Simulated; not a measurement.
# Co2B2Gd, a composed functional: a self-consistent calculation at fixed positions

Program: an electronic-structure code (development build), plane waves with its own PAW datasets. The cell is a known structure type with other elements put in, then strained and with its atoms displaced. It was generated, and needn't be a real material.

## Input

Lengths are in Å, energies in eV and positions fractional. Keys for the starting density, mixing and convergence are left out.

```yaml
crystal:
  lattice:
    - [-0.000108, 3.47053, 0.000908]
    - [3.468369, -0.000108, 0.003014]
    - [1.730104, 1.733998, -4.638858]
  atoms:
    - { symbol: Co, position: [0.711678, 0.21875, 0.51427] }
    - { symbol: Co, position: [0.25244, 0.774923, 0.481301] }
    - { symbol: B, position: [0.404334, 0.389025, 0.21614] }
    - { symbol: B, position: [0.59675, 0.628214, 0.761077] }
    - { symbol: Gd, position: [0.966355, 0.985446, 0.980968] }
kpoints:
  mp_grid: { grid: [6, 6, 4], shift: [0.5, 0.0, 0.5] }
magnetization:
  spin_polarized: false
scf:
  occupations: { method: fermi_dirac, width: 0.0216 }
  lower_state_search: standard
hamiltonian:
  pseudopotentials: { kind: paw }
  xc: { exchange: r2scan, correlation: pbe }
basis:
  ecutwfc: 500
```

## Result

- Free energy: -19913.0081 eV per cell, -3982.6016 eV per atom (its zero depends on the PAW datasets)
- Energy extrapolated to zero smearing: -19913.0041 eV per cell
- Valence electrons: 58
- k-points at the start of the run: 72
- Spin: not polarised

Electrons near each atom are the smooth valence density's integral over a sphere (radii in Å: Co 1.39, B 1.15, Gd 1.40). The spheres may overlap, only waves up to 11 Å⁻¹ are summed, and the values aren't ionic charges.

| Atom | Electrons |
|---|---|
| Co 1 | 17.39 |
| Co 2 | 17.34 |
| B 3 | 2.90 |
| B 4 | 3.01 |
| Gd 5 | 16.10 |

Long-wave Fourier components of the smooth valence density, as its integral over the cell times exp(-iG·r), in electrons:

| h k l | d, Å | Re | Im |
|---|---|---|---|
| 0 0 1 | 4.641 | -15.1 | 1.31 |
| 1 0 0 | 3.251 | 5.04 | 2.02 |
| 0 1 0 | 3.251 | 13.6 | 1.27 |
| 1 0 1 | 3.250 | 9.16 | 3.62 |
| 0 1 1 | 3.247 | 6.65 | 2.27 |
| 1 -1 0 | 2.453 | -11.9 | -0.95 |
| 1 1 1 | 2.453 | -12.0 | 0.32 |
| 0 0 2 | 2.320 | 27.2 | 2.23 |
| 0 1 -1 | 2.311 | 2.97 | -0.37 |
| 1 0 -1 | 2.310 | 13.6 | 1.18 |
| 1 0 2 | 2.309 | 9.92 | 3.85 |
| 0 1 2 | 2.307 | 7.73 | 2.62 |
| 1 1 0 | 2.170 | 26.6 | 4.75 |
| 1 -1 1 | 2.170 | 27.2 | 3.89 |

This state isn't known to be the ground state.
